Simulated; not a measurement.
# Bi2Tl2O8, r2SCAN: a self-consistent calculation at fixed positions

Program: an electronic-structure code (development build), plane waves with its own PAW datasets. The cell is a known structure type with other elements put in, at an estimated volume. It was generated, and needn't be a real material.

## Input

Lengths are in Å, energies in eV and positions fractional. Keys for the starting density, mixing and convergence are left out.

```yaml
crystal:
  lattice:
    - [0.0, 4.932957, 0.0]
    - [5.51277, 0.0, 0.0]
    - [-1.604344, 2.466479, -5.866573]
  atoms:
    - { symbol: Bi, position: [0.7625, 0.75, 0.5] }
    - { symbol: Bi, position: [0.2375, 0.25, 0.5] }
    - { symbol: Tl, position: [0.0, 0.0, 0.0] }
    - { symbol: Tl, position: [0.5, 0.5, 0.0] }
    - { symbol: O, position: [0.996, 0.966, 0.69] }
    - { symbol: O, position: [0.186, 0.534, 0.31] }
    - { symbol: O, position: [0.004, 0.034, 0.31] }
    - { symbol: O, position: [0.814, 0.466, 0.69] }
    - { symbol: O, position: [0.354, 0.178, 0.876] }
    - { symbol: O, position: [0.73, 0.322, 0.124] }
    - { symbol: O, position: [0.646, 0.822, 0.124] }
    - { symbol: O, position: [0.27, 0.678, 0.876] }
kpoints:
  mp_grid: { grid: [4, 4, 3], shift: [0.5, 0.5, 0.5] }
magnetization:
  spin_polarized: false
scf:
  occupations: { method: fermi_dirac }
  lower_state_search: "off"
hamiltonian:
  pseudopotentials: { kind: paw }
  xc: r2scan
basis:
  ecutwfc: 500
```

## Result

- Free energy: -52270.1244 eV per cell, -4355.8437 eV per atom (its zero depends on the PAW datasets)
- Energy extrapolated to zero smearing: -52270.0193 eV per cell
- Valence electrons: 104
- k-points at the start of the run: 24
- Spin: not polarised

Electrons near each atom are the smooth valence density's integral over a sphere (radii in Å: Bi 1.40, Tl 1.40, O 0.95). The spheres may overlap, only waves up to 11 Å⁻¹ are summed, and the values aren't ionic charges.

| Atom | Electrons |
|---|---|
| Bi 1 | 12.69 |
| Bi 2 | 12.69 |
| Tl 3 | 12.12 |
| Tl 4 | 12.12 |
| O 5 | 5.72 |
| O 6 | 5.72 |
| O 7 | 5.72 |
| O 8 | 5.72 |
| O 9 | 5.66 |
| O 10 | 5.66 |
| O 11 | 5.66 |
| O 12 | 5.66 |

Long-wave Fourier components of the smooth valence density, as its integral over the cell times exp(-iG·r), in electrons:

| h k l | d, Å | Re | Im |
|---|---|---|---|
| 0 0 1 | 5.867 | 4.60 | 0.00 |
| 1 0 0 | 4.547 | 8.66 | 0.00 |
| 1 0 1 | 4.547 | -8.65 | 0.00 |
| 1 1 0 | 3.645 | 5.05 | 0.00 |
| 1 -1 1 | 3.645 | 5.04 | 0.00 |
| 1 1 1 | 3.294 | 31.8 | 0.00 |
| 1 -1 0 | 3.294 | 31.9 | 0.00 |
| 1 0 2 | 3.065 | 13.9 | 0.00 |
| 1 0 -1 | 3.065 | -13.9 | 0.00 |
| 0 0 2 | 2.933 | 15.9 | 0.00 |
| 1 1 -1 | 2.930 | 22.7 | 0.00 |
| 1 -1 2 | 2.930 | 22.7 | 0.00 |
| 0 2 -1 | 2.705 | 10.5 | 0.00 |
| 0 2 0 | 2.659 | 2.93 | 0.00 |

This state isn't known to be the ground state.
